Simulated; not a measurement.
# ReNa3F8, PBE: a self-consistent calculation at fixed positions

Program: an electronic-structure code (development build), plane waves with its own PAW datasets. The cell is a known structure type with other elements put in, then strained and with its atoms displaced. It was generated, and needn't be a real material.

## Input

Lengths are in Å, energies in eV and positions fractional. Keys for the starting density, mixing and convergence are left out.

```yaml
crystal:
  lattice:
    - [-0.140055, 5.444878, 0.068252]
    - [5.474415, -0.140055, 0.084183]
    - [2.583266, 2.584378, -5.295258]
  atoms:
    - { symbol: Re, position: [0.996698, 0.980549, 0.018777] }
    - { symbol: Na, position: [0.212374, 0.741348, 0.524581] }
    - { symbol: Na, position: [0.773177, 0.288054, 0.480217] }
    - { symbol: Na, position: [0.482787, 0.498256, 0.028236] }
    - { symbol: F, position: [0.371664, 0.346337, 0.764555] }
    - { symbol: F, position: [0.330533, 0.891767, 0.784946] }
    - { symbol: F, position: [0.897969, 0.895116, 0.765137] }
    - { symbol: F, position: [0.888717, 0.348867, 0.762271] }
    - { symbol: F, position: [0.687235, 0.14068, 0.208612] }
    - { symbol: F, position: [0.619496, 0.658585, 0.230363] }
    - { symbol: F, position: [0.102696, 0.654185, 0.264119] }
    - { symbol: F, position: [0.145493, 0.154307, 0.190244] }
kpoints:
  mp_grid: { grid: [4, 4, 4], shift: [0.0, 0.5, 0.5] }
magnetization:
  spin_polarized: false
scf:
  occupations: { method: fermi_dirac }
  lower_state_search: "off"
hamiltonian:
  pseudopotentials: { kind: paw }
  xc: pbe
basis:
  ecutwfc: 420
```

## Result

- Free energy: -21798.9384 eV per cell, -1816.5782 eV per atom (its zero depends on the PAW datasets)
- Energy extrapolated to zero smearing: -21798.8039 eV per cell
- Valence electrons: 98
- k-points at the start of the run: 32
- Spin: not polarised

Electrons near each atom are the smooth valence density's integral over a sphere (radii in Å: Re 1.40, Na 1.40, F 0.96). The spheres may overlap, only waves up to 11 Å⁻¹ are summed, and the values aren't ionic charges.

| Atom | Electrons |
|---|---|
| Re 1 | 13.09 |
| Na 2 | 8.39 |
| Na 3 | 8.38 |
| Na 4 | 8.42 |
| F 5 | 6.64 |
| F 6 | 6.66 |
| F 7 | 6.67 |
| F 8 | 6.65 |
| F 9 | 6.66 |
| F 10 | 6.66 |
| F 11 | 6.68 |
| F 12 | 6.69 |

Long-wave Fourier components of the smooth valence density, as its integral over the cell times exp(-iG·r), in electrons:

| h k l | d, Å | Re | Im |
|---|---|---|---|
| 0 0 1 | 5.368 | 11.2 | -1.88 |
| 0 1 0 | 4.936 | 4.34 | -0.71 |
| 1 0 0 | 4.904 | 10.8 | -1.37 |
| 0 1 1 | 4.810 | 10.5 | 0.92 |
| 1 0 1 | 4.801 | 5.78 | -0.11 |
| 1 -1 0 | 3.959 | 3.50 | -2.52 |
| 1 1 1 | 3.759 | 2.79 | -0.29 |
| 1 -1 1 | 3.192 | 32.9 | 0.19 |
| 1 -1 -1 | 3.180 | 26.4 | 3.96 |
| 1 1 0 | 3.139 | 29.7 | 0.87 |
| 0 1 -1 | 3.039 | 4.59 | -3.84 |
| 1 0 -1 | 3.026 | -6.51 | -2.12 |
| 1 1 2 | 3.023 | 23.5 | -3.37 |
| 1 0 2 | 2.954 | -0.83 | 0.00 |

This state isn't known to be the ground state.
